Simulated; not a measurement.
# Te2Co6O12, PBE +U: a self-consistent calculation at fixed positions

Program: an electronic-structure code (development build), plane waves with its own PAW datasets. The cell is a known structure type with other elements put in, at an estimated volume. It was generated, and needn't be a real material.

## Input

Lengths are in Å, energies in eV and positions fractional. Keys for the starting density, mixing and convergence are left out.

```yaml
crystal:
  lattice:
    - [2.5636009, 4.44028366, 0.0]
    - [-2.5636009, 4.44028366, 0.0]
    - [-5.12720179, 2.9601831, 9.21124019]
  atoms:
    - { symbol: Te, position: [0.70847, 0.58306, 0.062755] }
    - { symbol: Te, position: [0.70847, 0.58306, 0.562755] }
    - { symbol: Co, position: [0.50655, 0.9869, 0.259875] }
    - { symbol: Co, position: [0.50655, 0.9869, 0.759875] }
    - { symbol: Co, position: [0.2144, 0.5712, 0.3216] }
    - { symbol: Co, position: [0.2144, 0.5712, 0.8216] }
    - { symbol: Co, position: [0.01272, 0.97456, 0.01903] }
    - { symbol: Co, position: [0.01272, 0.97456, 0.51903] }
    - { symbol: O, position: [0.9143, 0.4711, 0.42675] }
    - { symbol: O, position: [0.9143, 0.4711, 0.92675] }
    - { symbol: O, position: [0.6146, 0.0608, 0.42675] }
    - { symbol: O, position: [0.6146, 0.0608, 0.92675] }
    - { symbol: O, position: [0.3246, 0.7611, 0.42675] }
    - { symbol: O, position: [0.3246, 0.7611, 0.92675] }
    - { symbol: O, position: [0.4383, 0.7511, 0.16795] }
    - { symbol: O, position: [0.4383, 0.7511, 0.66795] }
    - { symbol: O, position: [0.8106, 0.1024, 0.16795] }
    - { symbol: O, position: [0.8106, 0.1024, 0.66795] }
    - { symbol: O, position: [0.087, 0.4747, 0.16795] }
    - { symbol: O, position: [0.087, 0.4747, 0.66795] }
kpoints:
  mp_grid: { grid: [4, 5, 2], shift: [0.0, 0.0, 0.0] }
magnetization:
  spin_polarized: true
scf:
  occupations: { method: fermi_dirac }
hamiltonian:
  pseudopotentials: { kind: paw }
  xc: pbe
  hubbard:
    projectors: all-electron-ortho-atomic
    sites: [{ species: Co, l: d, u_eff: 2.72 }]
basis:
  ecutwfc: 420
```

## Result

- Free energy: -51507.5101 eV per cell, -2575.3755 eV per atom (its zero depends on the PAW datasets)
- Energy extrapolated to zero smearing: -51507.5091 eV per cell
- Valence electrons: 206
- k-points at the start of the run: 22 (the crystal's symmetry wasn't imposed)
- Spin: collinear

Electrons near each atom are the smooth valence density's integral over a sphere (radii in Å: Te 1.40, Co 1.39, O 0.95). The spheres may overlap, only waves up to 11 Å⁻¹ are summed, and the values aren't ionic charges. The spin moments are the program's own, from other spheres that don't overlap.

| Atom | Electrons | Spin moment, μB |
|---|---|---|
| Te 1 | 15.25 | -0.01 |
| Te 2 | 15.25 | -0.01 |
| Co 3 | 16.58 | -2.50 |
| Co 4 | 16.58 | -2.50 |
| Co 5 | 16.46 | -2.53 |
| Co 6 | 16.46 | -2.53 |
| Co 7 | 16.76 | 2.46 |
| Co 8 | 16.76 | 2.46 |
| O 9 | 5.78 | -0.04 |
| O 10 | 5.78 | -0.04 |
| O 11 | 5.78 | -0.04 |
| O 12 | 5.78 | -0.04 |
| O 13 | 5.78 | -0.04 |
| O 14 | 5.78 | -0.04 |
| O 15 | 5.77 | -0.03 |
| O 16 | 5.77 | -0.03 |
| O 17 | 5.77 | -0.03 |
| O 18 | 5.77 | -0.03 |
| O 19 | 5.77 | -0.03 |
| O 20 | 5.77 | -0.03 |

Long-wave Fourier components of the smooth valence density, as its integral over the cell times exp(-iG·r), in electrons:

| h k l | d, Å | Re | Im |
|---|---|---|---|
| 0 0 2 | 4.606 | 1.32 | 0.56 |
| 1 0 0 | 4.227 | -0.18 | -3.29 |
| 0 1 2 | 4.227 | -0.16 | -3.25 |
| 1 1 0 | 4.227 | -0.18 | 3.29 |
| 0 1 0 | 3.735 | 9.40 | 35.9 |
| 1 0 -2 | 3.735 | 9.40 | 35.9 |
| 1 1 2 | 3.735 | 9.40 | -35.9 |
| 1 1 -2 | 2.726 | 64.5 | -18.4 |
| 1 0 2 | 2.726 | 64.5 | 18.4 |
| 0 1 4 | 2.726 | 64.5 | 18.4 |
| 1 -1 -2 | 2.564 | 61.6 | -0.50 |
| 2 1 0 | 2.564 | 61.6 | 0.51 |
| 1 2 2 | 2.564 | 61.6 | -0.52 |
| 0 1 -2 | 2.346 | 6.11 | 9.49 |

This state isn't known to be the ground state.
